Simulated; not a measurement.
# Sb4Ce4Ag4, r2SCAN: a self-consistent calculation at fixed positions

Program: an electronic-structure code (development build), plane waves with its own PAW datasets. The cell is a known structure type with other elements put in, at an estimated volume. It was generated, and needn't be a real material.

## Input

Lengths are in Å, energies in eV and positions fractional. Keys for the starting density, mixing and convergence are left out.

```yaml
crystal:
  lattice:
    - [17.885909, 0.0, 0.0]
    - [0.0, 4.088122, 0.0]
    - [0.0, 0.0, 4.101273]
  atoms:
    - { symbol: Sb, position: [0.50068, 0.75, 0.2341] }
    - { symbol: Sb, position: [0.99932, 0.25, 0.7341] }
    - { symbol: Sb, position: [0.00068, 0.75, 0.2659] }
    - { symbol: Sb, position: [0.49932, 0.25, 0.7659] }
    - { symbol: Ce, position: [0.36143, 0.25, 0.2639] }
    - { symbol: Ce, position: [0.13857, 0.75, 0.7639] }
    - { symbol: Ce, position: [0.86143, 0.25, 0.2361] }
    - { symbol: Ce, position: [0.63857, 0.75, 0.7361] }
    - { symbol: Ag, position: [0.18658, 0.25, 0.2639] }
    - { symbol: Ag, position: [0.31342, 0.75, 0.7639] }
    - { symbol: Ag, position: [0.68658, 0.25, 0.2361] }
    - { symbol: Ag, position: [0.81342, 0.75, 0.7361] }
kpoints:
  mp_grid: { grid: [1, 5, 5], shift: [0.5, 0.0, 0.5] }
magnetization:
  spin_polarized: false
scf:
  occupations: { method: fermi_dirac }
  lower_state_search: standard
hamiltonian:
  pseudopotentials: { kind: paw }
  xc: r2scan
basis:
  ecutwfc: 500
```

## Result

- Free energy: -82772.9036 eV per cell, -6897.7420 eV per atom (its zero depends on the PAW datasets)
- Energy extrapolated to zero smearing: -82772.4728 eV per cell
- Valence electrons: 184
- k-points at the start of the run: 9
- Spin: not polarised

Electrons near each atom are the smooth valence density's integral over a sphere (radii in Å: Sb 1.40, Ce 1.40, Ag 1.40). The spheres may overlap, only waves up to 11 Å⁻¹ are summed, and the values aren't ionic charges.

| Atom | Electrons |
|---|---|
| Sb 1 | 13.31 |
| Sb 2 | 13.31 |
| Sb 3 | 13.31 |
| Sb 4 | 13.31 |
| Ce 5 | 9.34 |
| Ce 6 | 9.34 |
| Ce 7 | 9.34 |
| Ce 8 | 9.34 |
| Ag 9 | 18.15 |
| Ag 10 | 18.15 |
| Ag 11 | 18.15 |
| Ag 12 | 18.15 |

Long-wave Fourier components of the smooth valence density, as its integral over the cell times exp(-iG·r), in electrons:

| h k l | d, Å | Re | Im |
|---|---|---|---|
| 2 0 0 | 8.943 | -1.81 | 0.00 |
| 4 0 0 | 4.471 | 16.3 | 0.00 |
| 1 0 1 | 3.998 | -4.84 | 0.00 |
| 1 0 -1 | 3.998 | -4.84 | 0.00 |
| 2 0 1 | 3.728 | -17.3 | 0.00 |
| 2 0 -1 | 3.728 | 17.3 | 0.00 |
| 2 1 0 | 3.718 | -16.7 | 0.00 |
| 2 -1 0 | 3.718 | 16.7 | 0.00 |
| 3 0 1 | 3.379 | -1.04 | 0.00 |
| 3 0 -1 | 3.379 | -1.04 | 0.00 |
| 4 0 1 | 3.022 | 44.1 | 0.00 |
| 4 0 -1 | 3.022 | -44.1 | 0.00 |
| 4 1 0 | 3.017 | 45.5 | 0.00 |
| 4 -1 0 | 3.017 | -45.5 | 0.00 |

This state isn't known to be the ground state.
